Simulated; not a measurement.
# Ti4Cu2Sn4, PBE: a self-consistent calculation at fixed positions

Program: an electronic-structure code (development build), plane waves with its own PAW datasets. The cell is a known structure type with other elements put in, then strained and with its atoms displaced. It was generated, and needn't be a real material.

## Input

Lengths are in Å, energies in eV and positions fractional. Keys for the starting density, mixing and convergence are left out.

```yaml
crystal:
  lattice:
    - [6.72218, 0.003545, 1.0e-05]
    - [0.003545, 6.736503, -0.007462]
    - [5.0e-06, -0.004035, 3.634912]
  atoms:
    - { symbol: Ti, position: [0.192594, 0.67437, 0.515428] }
    - { symbol: Ti, position: [0.33187, 0.154583, 0.485395] }
    - { symbol: Ti, position: [0.834065, 0.32888, 0.512138] }
    - { symbol: Ti, position: [0.675693, 0.830042, 0.497727] }
    - { symbol: Cu, position: [0.997285, 0.014727, 0.009377] }
    - { symbol: Cu, position: [0.504442, 0.496597, 0.005735] }
    - { symbol: Sn, position: [0.382066, 0.900668, 0.000609] }
    - { symbol: Sn, position: [0.114178, 0.382416, 0.968717] }
    - { symbol: Sn, position: [0.626919, 0.104284, 0.003197] }
    - { symbol: Sn, position: [0.880253, 0.605481, 0.044349] }
kpoints:
  mp_grid: { grid: [3, 3, 5], shift: [0.5, 0.5, 0.5] }
magnetization:
  spin_polarized: false
scf:
  occupations: { method: fermi_dirac }
  lower_state_search: "off"
hamiltonian:
  pseudopotentials: { kind: paw }
  xc: pbe
basis:
  ecutwfc: 420
```

## Result

- Free energy: -47338.4469 eV per cell, -4733.8447 eV per atom (its zero depends on the PAW datasets)
- Energy extrapolated to zero smearing: -47338.3366 eV per cell
- Valence electrons: 142
- k-points at the start of the run: 23
- Spin: not polarised

Electrons near each atom are the smooth valence density's integral over a sphere (radii in Å: Ti 1.40, Cu 1.40, Sn 1.40). The spheres may overlap, only waves up to 11 Å⁻¹ are summed, and the values aren't ionic charges.

| Atom | Electrons |
|---|---|
| Ti 1 | 11.00 |
| Ti 2 | 11.20 |
| Ti 3 | 11.16 |
| Ti 4 | 11.12 |
| Cu 5 | 18.58 |
| Cu 6 | 18.49 |
| Sn 7 | 13.24 |
| Sn 8 | 13.11 |
| Sn 9 | 13.21 |
| Sn 10 | 13.08 |

Long-wave Fourier components of the smooth valence density, as its integral over the cell times exp(-iG·r), in electrons:

| h k l | d, Å | Re | Im |
|---|---|---|---|
| 0 1 0 | 6.737 | 2.10 | -2.43 |
| 1 0 0 | 6.722 | -0.34 | 1.10 |
| 1 1 0 | 4.761 | 0.60 | -4.04 |
| 1 -1 0 | 4.756 | -0.48 | 2.07 |
| 0 0 1 | 3.635 | 35.2 | -1.92 |
| 0 2 0 | 3.368 | 22.5 | -2.59 |
| 2 0 0 | 3.361 | 14.3 | 1.84 |
| 0 1 -1 | 3.202 | -1.73 | -2.01 |
| 1 0 1 | 3.197 | 3.24 | 1.76 |
| 1 0 -1 | 3.197 | -1.85 | 1.16 |
| 0 1 1 | 3.196 | 1.86 | -3.93 |
| 1 2 0 | 3.013 | -2.70 | -1.00 |
| 1 -2 0 | 3.010 | -1.45 | 2.19 |
| 2 1 0 | 3.009 | -0.83 | -3.11 |

This state isn't known to be the ground state.
